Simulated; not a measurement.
# Sn2Lu2S2, PBE: a self-consistent calculation at fixed positions

Program: an electronic-structure code (development build), plane waves with its own PAW datasets. The cell is a known structure type with other elements put in, then strained and with its atoms displaced. It was generated, and needn't be a real material.

## Input

Lengths are in Å, energies in eV and positions fractional. Keys for the starting density, mixing and convergence are left out.

```yaml
crystal:
  lattice:
    - [4.713511, 0.093455, 0.051528]
    - [-2.275821, 4.051046, -0.054713]
    - [0.080398, -0.052157, 7.445159]
  atoms:
    - { symbol: Sn, position: [0.356762, 0.638428, 0.295559] }
    - { symbol: Sn, position: [0.661027, 0.313077, 0.781035] }
    - { symbol: Lu, position: [0.994321, 0.053964, 0.004665] }
    - { symbol: Lu, position: [0.022439, 0.985234, 0.508968] }
    - { symbol: S, position: [0.329271, 0.64555, 0.674569] }
    - { symbol: S, position: [0.659552, 0.314585, 0.192736] }
kpoints:
  mp_grid: { grid: [4, 5, 3], shift: [0.0, 0.5, 0.0] }
magnetization:
  spin_polarized: false
scf:
  occupations: { method: fermi_dirac }
  lower_state_search: "off"
hamiltonian:
  pseudopotentials: { kind: paw }
  xc: pbe
basis:
  ecutwfc: 420
```

## Result

- Free energy: -43318.6706 eV per cell, -7219.7784 eV per atom (its zero depends on the PAW datasets)
- Energy extrapolated to zero smearing: -43318.6031 eV per cell
- Valence electrons: 90
- k-points at the start of the run: 31
- Spin: not polarised

Electrons near each atom are the smooth valence density's integral over a sphere (radii in Å: Sn 1.40, Lu 1.40, S 1.32). The spheres may overlap, only waves up to 11 Å⁻¹ are summed, and the values aren't ionic charges.

| Atom | Electrons |
|---|---|
| Sn 1 | 12.30 |
| Sn 2 | 12.27 |
| Lu 3 | 22.79 |
| Lu 4 | 22.79 |
| S 5 | 5.26 |
| S 6 | 5.27 |

Long-wave Fourier components of the smooth valence density, as its integral over the cell times exp(-iG·r), in electrons:

| h k l | d, Å | Re | Im |
|---|---|---|---|
| 0 0 1 | 7.443 | -1.64 | 0.67 |
| 1 0 0 | 4.155 | 24.0 | -1.56 |
| 0 1 0 | 4.095 | 24.2 | -6.93 |
| 1 -1 0 | 4.014 | 26.0 | 4.67 |
| 0 0 2 | 3.722 | 16.3 | 0.41 |
| 1 0 1 | 3.647 | -8.42 | 10.9 |
| 0 1 -1 | 3.610 | -9.25 | -16.3 |
| 1 0 -1 | 3.610 | 10.3 | 7.83 |
| 1 -1 1 | 3.572 | 10.0 | 2.36 |
| 0 1 1 | 3.566 | 10.2 | -11.8 |
| 1 -1 -1 | 3.495 | -12.6 | 7.19 |
| 1 0 2 | 2.789 | 41.8 | -8.14 |
| 0 1 -2 | 2.775 | 40.3 | 2.95 |
| 1 -1 2 | 2.765 | 36.3 | -1.72 |

This state isn't known to be the ground state.
